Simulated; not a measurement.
# Sr12Ga4N11, r2SCAN: a self-consistent calculation at fixed positions

Program: an electronic-structure code (development build), plane waves with its own PAW datasets. The cell is a crystal's, with a point defect. It was generated, and needn't be a real material.

## Input

Lengths are in Å, energies in eV and positions fractional. Keys for the starting density, mixing and convergence are left out.

```yaml
crystal:
  lattice:
    - [7.184461, -0.046482, -0.025543]
    - [-3.632485, 6.353116, 0.192134]
    - [-0.036442, 0.295481, 10.687137]
  atoms:
    - { symbol: Sr, position: [0.365638, 0.293153, 0.123989] }
    - { symbol: Sr, position: [0.35856, 0.277861, 0.621698] }
    - { symbol: Sr, position: [0.07085, 0.353262, 0.37217] }
    - { symbol: Sr, position: [0.066305, 0.351494, 0.878819] }
    - { symbol: Sr, position: [0.717272, 0.081389, 0.113647] }
    - { symbol: Sr, position: [0.714584, 0.073528, 0.625517] }
    - { symbol: Sr, position: [0.638182, 0.708644, 0.377205] }
    - { symbol: Sr, position: [0.6394, 0.71975, 0.87846] }
    - { symbol: Sr, position: [0.92363, 0.641909, 0.128912] }
    - { symbol: Sr, position: [0.934032, 0.653398, 0.62275] }
    - { symbol: Sr, position: [0.28183, 0.926543, 0.37298] }
    - { symbol: Sr, position: [0.288005, 0.922775, 0.874718] }
    - { symbol: Ga, position: [0.334851, 0.665141, 0.133066] }
    - { symbol: Ga, position: [0.331497, 0.659426, 0.619737] }
    - { symbol: Ga, position: [0.666323, 0.339956, 0.374826] }
    - { symbol: Ga, position: [0.669578, 0.32478, 0.873613] }
    - { symbol: "N", position: [0.089898, 0.389708, 0.126091] }
    - { symbol: "N", position: [0.093378, 0.406826, 0.627656] }
    - { symbol: "N", position: [0.686199, 0.085732, 0.377077] }
    - { symbol: "N", position: [0.707763, 0.101523, 0.882085] }
    - { symbol: "N", position: [0.610679, 0.696728, 0.119615] }
    - { symbol: "N", position: [0.604451, 0.688775, 0.625065] }
    - { symbol: "N", position: [0.902576, 0.601991, 0.875885] }
    - { symbol: "N", position: [0.307513, 0.911247, 0.126308] }
    - { symbol: "N", position: [0.307456, 0.910371, 0.623908] }
    - { symbol: "N", position: [0.390593, 0.304816, 0.375416] }
    - { symbol: "N", position: [0.401318, 0.310833, 0.872362] }
kpoints:
  mp_grid: { grid: [3, 3, 2], shift: [0.5, 0.5, 0.5] }
magnetization:
  spin_polarized: false
scf:
  occupations: { method: methfessel_paxton, width: 0.289 }
  lower_state_search: "off"
hamiltonian:
  pseudopotentials: { kind: paw }
  xc: r2scan
basis:
  ecutwfc: 500
```

## Result

- Free energy: -62073.2537 eV per cell, -2299.0094 eV per atom (its zero depends on the PAW datasets)
- Energy extrapolated to zero smearing: -62073.2423 eV per cell
- Valence electrons: 227
- k-points at the start of the run: 9
- Spin: not polarised

Electrons near each atom are the smooth valence density's integral over a sphere (radii in Å: Sr 1.40, Ga 1.40, N 1.02). The spheres may overlap, only waves up to 11 Å⁻¹ are summed, and the values aren't ionic charges.

| Atom | Electrons |
|---|---|
| Sr 1 | 8.22 |
| Sr 2 | 8.19 |
| Sr 3 | 8.21 |
| Sr 4 | 8.27 |
| Sr 5 | 8.25 |
| Sr 6 | 8.20 |
| Sr 7 | 8.18 |
| Sr 8 | 8.21 |
| Sr 9 | 8.21 |
| Sr 10 | 8.23 |
| Sr 11 | 8.20 |
| Sr 12 | 8.18 |
| Ga 13 | 13.08 |
| Ga 14 | 13.31 |
| Ga 15 | 12.80 |
| Ga 16 | 13.37 |
| N 17 | 4.87 |
| N 18 | 4.92 |
| N 19 | 4.81 |
| N 20 | 5.00 |
| N 21 | 4.87 |
| N 22 | 4.87 |
| N 23 | 4.86 |
| N 24 | 4.85 |
| N 25 | 4.86 |
| N 26 | 4.88 |
| N 27 | 4.84 |

Long-wave Fourier components of the smooth valence density, as the integral over the cell of the density times exp(-iG·r), in electrons:

| h k l | d, Å | Re | Im |
|---|---|---|---|
| 0 0 1 | 10.674 | 3.33 | 2.60 |
| 0 1 0 | 6.322 | -24.2 | -3.74 |
| 1 -1 0 | 6.280 | -25.6 | 4.48 |
| 1 0 0 | 6.213 | -31.5 | -1.69 |
| 0 1 1 | 5.578 | -2.75 | -0.58 |
| 1 -1 -1 | 5.494 | -4.75 | 0.53 |
| 1 0 1 | 5.421 | 0.38 | 7.32 |
| 0 0 2 | 5.337 | 1.60 | -4.47 |
| 1 -1 1 | 5.335 | 0.49 | -3.60 |
| 1 0 -1 | 5.319 | 5.85 | 0.97 |
| 0 1 -1 | 5.311 | -0.10 | 1.18 |
| 0 1 2 | 4.195 | 39.2 | 3.34 |
| 1 -1 -2 | 4.136 | -29.7 | 0.50 |
| 1 0 2 | 4.093 | -33.8 | -1.36 |

This state isn't known to be the ground state.
